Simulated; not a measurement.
# Mn4Ge3Er4, PBE: a self-consistent calculation at fixed positions

Program: an electronic-structure code (development build), plane waves with its own PAW datasets. The cell is a crystal's, with a point defect. It was generated, and needn't be a real material.

## Input

Lengths are in Å, energies in eV and positions fractional. Keys for the starting density, mixing and convergence are left out.

```yaml
crystal:
  lattice:
    - [7.015049, -0.071303, 0.04169]
    - [-0.041674, 4.157942, 0.004434]
    - [0.048333, 0.008794, 8.249507]
  atoms:
    - { symbol: Mn, position: [0.132009, 0.278806, 0.055499] }
    - { symbol: Mn, position: [0.356133, 0.748665, 0.559222] }
    - { symbol: Mn, position: [0.644965, 0.230295, 0.463352] }
    - { symbol: Mn, position: [0.843453, 0.756279, 0.939557] }
    - { symbol: Ge, position: [0.283588, 0.219447, 0.385003] }
    - { symbol: Ge, position: [0.770934, 0.212082, 0.108849] }
    - { symbol: Ge, position: [0.739144, 0.775775, 0.597464] }
    - { symbol: Er, position: [0.001991, 0.273619, 0.683348] }
    - { symbol: Er, position: [0.47226, 0.756565, 0.173959] }
    - { symbol: Er, position: [0.504507, 0.184999, 0.808142] }
    - { symbol: Er, position: [0.959732, 0.783028, 0.330565] }
kpoints:
  mp_grid: { grid: [3, 4, 3], shift: [0.5, 0.5, 0.5] }
magnetization:
  spin_polarized: false
scf:
  occupations: { method: fermi_dirac }
  lower_state_search: "off"
hamiltonian:
  pseudopotentials: { kind: paw }
  xc: pbe
basis:
  ecutwfc: 420
```

## Result

- Free energy: -76822.0394 eV per cell, -6983.8218 eV per atom (its zero depends on the PAW datasets)
- Energy extrapolated to zero smearing: -76820.7065 eV per cell
- Valence electrons: 190
- k-points at the start of the run: 18
- Spin: not polarised

Electrons near each atom are the smooth valence density's integral over a sphere (radii in Å: Mn 1.40, Ge 1.40, Er 1.40). The spheres may overlap, only waves up to 11 Å⁻¹ are summed, and the values aren't ionic charges.

| Atom | Electrons |
|---|---|
| Mn 1 | 14.07 |
| Mn 2 | 14.29 |
| Mn 3 | 14.47 |
| Mn 4 | 14.24 |
| Ge 5 | 13.04 |
| Ge 6 | 13.08 |
| Ge 7 | 13.27 |
| Er 8 | 20.00 |
| Er 9 | 19.97 |
| Er 10 | 19.98 |
| Er 11 | 20.05 |

Long-wave Fourier components of the smooth valence density, as its integral over the cell times exp(-iG·r), in electrons:

| h k l | d, Å | Re | Im |
|---|---|---|---|
| 0 0 1 | 8.249 | -12.6 | -5.42 |
| 1 0 0 | 7.014 | -2.21 | 16.4 |
| 1 0 1 | 5.375 | -4.81 | 4.33 |
| 1 0 -1 | 5.312 | 10.4 | 6.55 |
| 0 1 0 | 4.157 | 15.0 | -9.36 |
| 0 0 2 | 4.125 | 2.38 | -13.5 |
| 0 1 1 | 3.716 | 20.6 | -8.59 |
| 0 1 -1 | 3.709 | -24.4 | -6.27 |
| 1 -1 0 | 3.608 | 2.76 | 9.28 |
| 1 0 2 | 3.574 | 3.37 | 7.34 |
| 1 1 0 | 3.545 | -19.4 | 3.31 |
| 1 0 -2 | 3.537 | -1.53 | 4.02 |
| 2 0 0 | 3.507 | 19.6 | 16.6 |
| 1 -1 1 | 3.311 | 3.44 | 2.99 |

This state isn't known to be the ground state.
